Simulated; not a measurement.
# Ca2ReO6Mg, r2SCAN +U: a self-consistent calculation at fixed positions

Program: an electronic-structure code (development build), plane waves with its own PAW datasets. The cell is a known structure type with other elements put in, at an estimated volume. It was generated, and needn't be a real material.

## Input

Lengths are in Å, energies in eV and positions fractional. Keys for the starting density, mixing and convergence are left out.

```yaml
crystal:
  lattice:
    - [0.0, 3.83453, 3.83453]
    - [3.83453, 0.0, 3.83453]
    - [3.83453, 3.83453, 0.0]
  atoms:
    - { symbol: Ca, position: [0.25, 0.25, 0.25] }
    - { symbol: Ca, position: [0.75, 0.75, 0.75] }
    - { symbol: Re, position: [0.0, 0.0, 0.0], spin: 2.0 }
    - { symbol: O, position: [0.7575, 0.2425, 0.2425] }
    - { symbol: O, position: [0.2425, 0.7575, 0.2425] }
    - { symbol: O, position: [0.2425, 0.7575, 0.7575] }
    - { symbol: O, position: [0.7575, 0.2425, 0.7575] }
    - { symbol: O, position: [0.2425, 0.2425, 0.7575] }
    - { symbol: O, position: [0.7575, 0.7575, 0.2425] }
    - { symbol: Mg, position: [0.5, 0.5, 0.5] }
kpoints:
  mp_grid: { grid: [4, 4, 4], shift: [0.0, 0.0, 0.0] }
magnetization:
  spin_polarized: true
scf:
  occupations: { method: fermi_dirac, width: 0.042 }
hamiltonian:
  pseudopotentials: { kind: paw }
  xc: r2scan
  hubbard:
    projectors: all-electron-ortho-atomic
    sites: [{ species: Re, l: d, u_eff: 2.36 }]
    double_counting: amf
basis:
  ecutwfc: 500
```

## Result

- Free energy: -19872.6903 eV per cell, -1987.2690 eV per atom (its zero depends on the PAW datasets)
- Energy extrapolated to zero smearing: -19872.6893 eV per cell
- Valence electrons: 81
- k-points at the start of the run: 36 (the crystal's symmetry wasn't imposed)
- Spin: collinear
- Total spin moment of the cell: about 1.0 μB

Electrons near each atom are the smooth valence density's integral over a sphere (radii in Å: Ca 1.40, Re 1.40, O 0.95, Mg 1.40). The spheres may overlap, only waves up to 11 Å⁻¹ are summed, and the values aren't ionic charges. The spin moments are the program's own, from other spheres that don't overlap.

| Atom | Electrons | Spin moment, μB |
|---|---|---|
| Ca 1 | 8.33 | 0.01 |
| Ca 2 | 8.33 | 0.01 |
| Re 3 | 15.37 | 0.40 |
| O 4 | 5.85 | 0.03 |
| O 5 | 5.85 | 0.03 |
| O 6 | 5.85 | 0.03 |
| O 7 | 5.85 | 0.03 |
| O 8 | 5.85 | 0.03 |
| O 9 | 5.85 | 0.03 |
| Mg 10 | 10.38 | 0.00 |

Eigenvalues of the Hubbard occupation matrices (spin up; spin down):

- Re 3 5d: 0.42 0.42 0.45 0.45 0.93; 0.35 0.40 0.40 0.43 0.43

Long-wave Fourier components of the smooth valence density, as the integral over the cell of the density times exp(-iG·r), in electrons:

| h k l | d, Å | Re | Im |
|---|---|---|---|
| 0 1 0 | 4.428 | 4.04 | 0.00 |
| 1 0 0 | 4.428 | 4.06 | 0.00 |
| 1 1 1 | 4.428 | 4.06 | 0.00 |
| 0 0 1 | 4.428 | 4.06 | 0.00 |
| 0 1 1 | 3.834 | 14.7 | 0.00 |
| 1 0 1 | 3.834 | 14.7 | 0.00 |
| 1 1 0 | 3.834 | 14.7 | 0.00 |
| 1 1 2 | 2.711 | 15.8 | 0.00 |
| 1 -1 0 | 2.711 | 15.7 | 0.00 |
| 0 1 -1 | 2.711 | 15.7 | 0.00 |
| 1 0 -1 | 2.711 | 15.8 | 0.00 |
| 1 2 1 | 2.711 | 15.7 | 0.00 |
| 2 1 1 | 2.711 | 15.8 | 0.00 |
| 0 1 2 | 2.312 | -0.78 | 0.00 |

This state isn't known to be the ground state.
